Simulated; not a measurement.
# Rb2O2I, r2SCAN with spin-orbit coupling: a self-consistent calculation at fixed positions

Program: an electronic-structure code (development build), plane waves with its own PAW datasets. The cell is a known structure type with other elements put in, at an estimated volume. It was generated, and needn't be a real material.

## Input

Lengths are in Å, energies in eV and positions fractional. Keys for the starting density, mixing and convergence are left out.

```yaml
crystal:
  lattice:
    - [0.0, 4.571113, 0.0]
    - [4.571113, 0.0, 0.0]
    - [2.285556, 2.285556, -7.212175]
  atoms:
    - { symbol: Rb, position: [0.3451, 0.3451, 0.3098] }
    - { symbol: Rb, position: [0.6549, 0.6549, 0.6902] }
    - { symbol: O, position: [0.1273, 0.1273, 0.7454] }
    - { symbol: O, position: [0.8727, 0.8727, 0.2546] }
    - { symbol: I, position: [0.0, 0.0, 0.0] }
kpoints:
  mp_grid: { grid: [4, 4, 3], shift: [0.5, 0.5, 0.0] }
magnetization:
  noncollinear: true
  spin_orbit: true
scf:
  occupations: { method: fermi_dirac }
hamiltonian:
  pseudopotentials: { kind: paw_fr }
  xc: r2scan
basis:
  ecutwfc: 500
```

## Result

- Free energy: -15199.6065 eV per cell, -3039.9213 eV per atom (its zero depends on the PAW datasets)
- Energy extrapolated to zero smearing: -15199.5443 eV per cell
- Valence electrons: 47
- k-points at the start of the run: 16
- Spin: spinor wavefunctions, with every site's spin moment under 0.01 μB

Electrons near each atom are the smooth valence density's integral over a sphere (radii in Å: Rb 1.40, O 0.95, I 1.40). The spheres may overlap, only waves up to 11 Å⁻¹ are summed, and the values aren't ionic charges.

| Atom | Electrons |
|---|---|
| Rb 1 | 7.44 |
| Rb 2 | 7.44 |
| O 3 | 5.74 |
| O 4 | 5.74 |
| I 5 | 15.80 |

Long-wave Fourier components of the smooth valence density, as its integral over the cell times exp(-iG·r), in electrons:

| h k l | d, Å | Re | Im |
|---|---|---|---|
| 0 0 1 | 7.212 | 9.40 | 0.00 |
| 0 1 0 | 4.357 | 13.7 | 0.00 |
| 0 1 1 | 4.357 | 13.7 | 0.00 |
| 1 0 0 | 4.357 | 13.7 | 0.00 |
| 1 0 1 | 4.357 | 13.7 | 0.00 |
| 0 0 2 | 3.606 | -5.94 | 0.00 |
| 0 1 2 | 3.313 | 12.8 | 0.00 |
| 1 0 2 | 3.313 | 12.8 | 0.00 |
| 0 1 -1 | 3.313 | 12.8 | 0.00 |
| 1 0 -1 | 3.313 | 12.8 | 0.00 |
| 1 1 1 | 3.232 | 29.2 | 0.00 |
| 1 -1 0 | 3.232 | 29.2 | 0.00 |
| 1 1 0 | 2.950 | 6.38 | 0.00 |
| 1 1 2 | 2.950 | 6.38 | 0.00 |

A later search on this cell and these settings reached a state 7.4 meV per atom lower, so the state above isn't the ground state.
